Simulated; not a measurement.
# Au2Fe2S4F6TiAg, a composed functional: a self-consistent calculation at fixed positions

Program: an electronic-structure code (development build), plane waves with its own PAW datasets. The cell is a stack of two films. It was generated, and needn't be a real material.

## Input

Lengths are in Å, energies in eV and positions fractional. Keys for the starting density, mixing and convergence are left out.

```yaml
crystal:
  lattice:
    - [5.54046, 0.01597, 0.005996]
    - [0.042178, -5.264032, -0.014787]
    - [0.01032, 0.026802, 9.39181]
  atoms:
    - { symbol: Au, position: [0.447477, 0.881666, 0.354802], spin: 0.0 }
    - { symbol: Au, position: [0.481418, 0.386808, 0.076277], spin: 0.0 }
    - { symbol: Fe, position: [0.939401, 0.394198, 0.351067], spin: 4.0 }
    - { symbol: Fe, position: [0.960074, 0.885267, 0.078438], spin: 4.0 }
    - { symbol: S, position: [0.719761, 0.148249, 0.203532], spin: 0.0 }
    - { symbol: S, position: [0.689244, 0.642148, 0.486348], spin: 0.0 }
    - { symbol: S, position: [0.19537, 0.61306, 0.217224], spin: 0.0 }
    - { symbol: S, position: [0.182025, 0.149743, 0.490247], spin: 0.0 }
    - { symbol: F, position: [0.440708, 0.068534, 0.613261], spin: 0.0 }
    - { symbol: F, position: [0.137699, 0.522663, 0.740167], spin: 0.0 }
    - { symbol: Ti, position: [0.305819, 0.797899, 0.689998], spin: 1.0 }
    - { symbol: F, position: [0.747222, 0.194147, 0.892264], spin: 0.0 }
    - { symbol: F, position: [0.239543, 0.940635, 0.874134], spin: 0.0 }
    - { symbol: F, position: [0.579308, 0.637013, 0.742473], spin: 0.0 }
    - { symbol: F, position: [0.976939, 0.950975, 0.617262], spin: 0.0 }
    - { symbol: Ag, position: [0.776201, 0.303893, 0.696424], spin: 0.0 }
kpoints:
  mp_grid: { grid: [3, 4, 2], shift: [0.0, 0.5, 0.0] }
magnetization:
  spin_polarized: true
scf:
  occupations: { method: fermi_dirac }
hamiltonian:
  pseudopotentials: { kind: paw }
  xc:
    exchange: { pbe: { weight: 1.0, kappa: 0.633, mu: 0.1939 } }
    correlation: pbesol
basis:
  ecutwfc: 420
```

## Result

- Free energy: -53683.1756 eV per cell, -3355.1985 eV per atom (its zero depends on the PAW datasets)
- Energy extrapolated to zero smearing: -53683.0354 eV per cell
- Valence electrons: 167
- k-points at the start of the run: 12
- Spin: collinear
- Total spin moment of the cell: about -0.9 μB

Electrons near each atom are the smooth valence density's integral over a sphere (radii in Å: Au 1.40, Fe 1.40, S 1.32, F 0.96, Ti 1.40, Ag 1.40). The spheres may overlap, only waves up to 11 Å⁻¹ are summed, and the values aren't ionic charges. The spin moments are the program's own, from other spheres that don't overlap.

| Atom | Electrons | Spin moment, μB |
|---|---|---|
| Au 1 | 18.12 | -0.01 |
| Au 2 | 17.90 | 0.00 |
| Fe 3 | 15.76 | 2.47 |
| Fe 4 | 15.09 | -3.03 |
| S 5 | 5.68 | 0.00 |
| S 6 | 5.48 | 0.07 |
| S 7 | 5.55 | 0.00 |
| S 8 | 5.54 | -0.13 |
| F 9 | 6.82 | -0.04 |
| F 10 | 6.72 | 0.00 |
| Ti 11 | 12.41 | 0.05 |
| F 12 | 6.69 | -0.01 |
| F 13 | 6.66 | -0.01 |
| F 14 | 6.75 | 0.01 |
| F 15 | 6.69 | -0.06 |
| Ag 16 | 18.22 | -0.01 |

Long-wave Fourier components of the smooth valence density, as its integral over the cell times exp(-iG·r), in electrons:

| h k l | d, Å | Re | Im |
|---|---|---|---|
| 0 0 1 | 9.392 | -9.81 | 5.74 |
| 1 0 0 | 5.540 | -5.16 | 5.95 |
| 0 1 0 | 5.264 | 5.14 | -4.75 |
| 1 0 1 | 4.777 | -2.75 | 1.46 |
| 1 0 -1 | 4.767 | 2.01 | 1.25 |
| 0 0 2 | 4.696 | -19.6 | -16.1 |
| 0 1 -1 | 4.603 | -6.32 | -5.34 |
| 0 1 1 | 4.581 | 0.24 | -2.16 |
| 1 1 0 | 3.826 | 28.8 | -16.0 |
| 1 -1 0 | 3.807 | -28.8 | -7.69 |
| 1 0 2 | 3.586 | 3.19 | -1.93 |
| 1 0 -2 | 3.578 | -4.06 | -1.59 |
| 1 1 -1 | 3.546 | 17.4 | 17.8 |
| 1 1 1 | 3.540 | 34.4 | 57.7 |

This state isn't known to be the ground state.
